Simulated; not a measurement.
# Ag4Se6Te2, BLYP: a self-consistent calculation at fixed positions

Program: an electronic-structure code (development build), plane waves with its own PAW datasets. The cell is a known structure type with other elements put in, then strained and with its atoms displaced. It was generated, and needn't be a real material.

## Input

Lengths are in Å, energies in eV and positions fractional. Keys for the starting density, mixing and convergence are left out.

```yaml
crystal:
  lattice:
    - [3.650315, 6.190986, -0.10023]
    - [3.5489, -6.131515, -0.013762]
    - [3.495908, 0.080262, -7.293497]
  atoms:
    - { symbol: Ag, position: [0.497883, 0.961689, 0.839185] }
    - { symbol: Ag, position: [0.89219, 0.441732, 0.361292] }
    - { symbol: Se, position: [0.797258, 0.048521, 0.5572] }
    - { symbol: Se, position: [0.080604, 0.861365, 0.028572] }
    - { symbol: Ag, position: [0.154941, 0.288403, 0.891361] }
    - { symbol: Ag, position: [0.259895, 0.110063, 0.384419] }
    - { symbol: Te, position: [0.632593, 0.833397, 0.400082] }
    - { symbol: Te, position: [0.795317, 0.57837, 0.921332] }
    - { symbol: Se, position: [0.687214, 0.137223, 0.006389] }
    - { symbol: Se, position: [0.206934, 0.732926, 0.539829] }
    - { symbol: Se, position: [0.507735, 0.402044, 0.611284] }
    - { symbol: Se, position: [0.460735, 0.530359, 0.082832] }
kpoints:
  mp_grid: { grid: [3, 3, 3], shift: [0.5, 0.5, 0.0] }
magnetization:
  spin_polarized: false
scf:
  occupations: { method: fermi_dirac }
  lower_state_search: "off"
hamiltonian:
  pseudopotentials: { kind: paw }
  xc: blyp
basis:
  ecutwfc: 420
```

## Result

- Free energy: -77296.0573 eV per cell, -6441.3381 eV per atom (its zero depends on the PAW datasets)
- Energy extrapolated to zero smearing: -77296.0460 eV per cell
- Valence electrons: 204
- k-points at the start of the run: 14
- Spin: not polarised

Electrons near each atom are the smooth valence density's integral over a sphere (radii in Å: Ag 1.40, Se 1.40, Te 1.40). The spheres may overlap, only waves up to 11 Å⁻¹ are summed, and the values aren't ionic charges.

| Atom | Electrons |
|---|---|
| Ag 1 | 18.26 |
| Ag 2 | 17.92 |
| Se 3 | 15.35 |
| Se 4 | 15.00 |
| Ag 5 | 17.96 |
| Ag 6 | 17.95 |
| Te 7 | 14.17 |
| Te 8 | 14.20 |
| Se 9 | 15.12 |
| Se 10 | 14.97 |
| Se 11 | 14.93 |
| Se 12 | 15.18 |

Long-wave Fourier components of the smooth valence density, as its integral over the cell times exp(-iG·r), in electrons:

| h k l | d, Å | Re | Im |
|---|---|---|---|
| 0 0 1 | 7.237 | 2.15 | 7.08 |
| 1 -1 0 | 6.160 | -5.30 | -3.32 |
| 1 0 1 | 5.764 | 0.84 | -10.8 |
| 1 0 0 | 5.729 | -13.6 | 5.62 |
| 0 1 0 | 5.689 | 9.24 | -6.70 |
| 0 1 1 | 5.665 | -0.76 | 3.31 |
| 1 -1 1 | 4.723 | -1.10 | -8.87 |
| 1 -1 -1 | 4.659 | 15.4 | 0.19 |
| 1 0 2 | 3.837 | 7.83 | 21.5 |
| 0 1 -1 | 3.812 | -8.87 | -9.34 |
| 1 0 -1 | 3.807 | -2.07 | 12.2 |
| 0 1 2 | 3.790 | 21.1 | 22.6 |
| 0 0 2 | 3.618 | 56.4 | 32.5 |
| 1 1 1 | 3.600 | -16.9 | 0.07 |

This state isn't known to be the ground state.
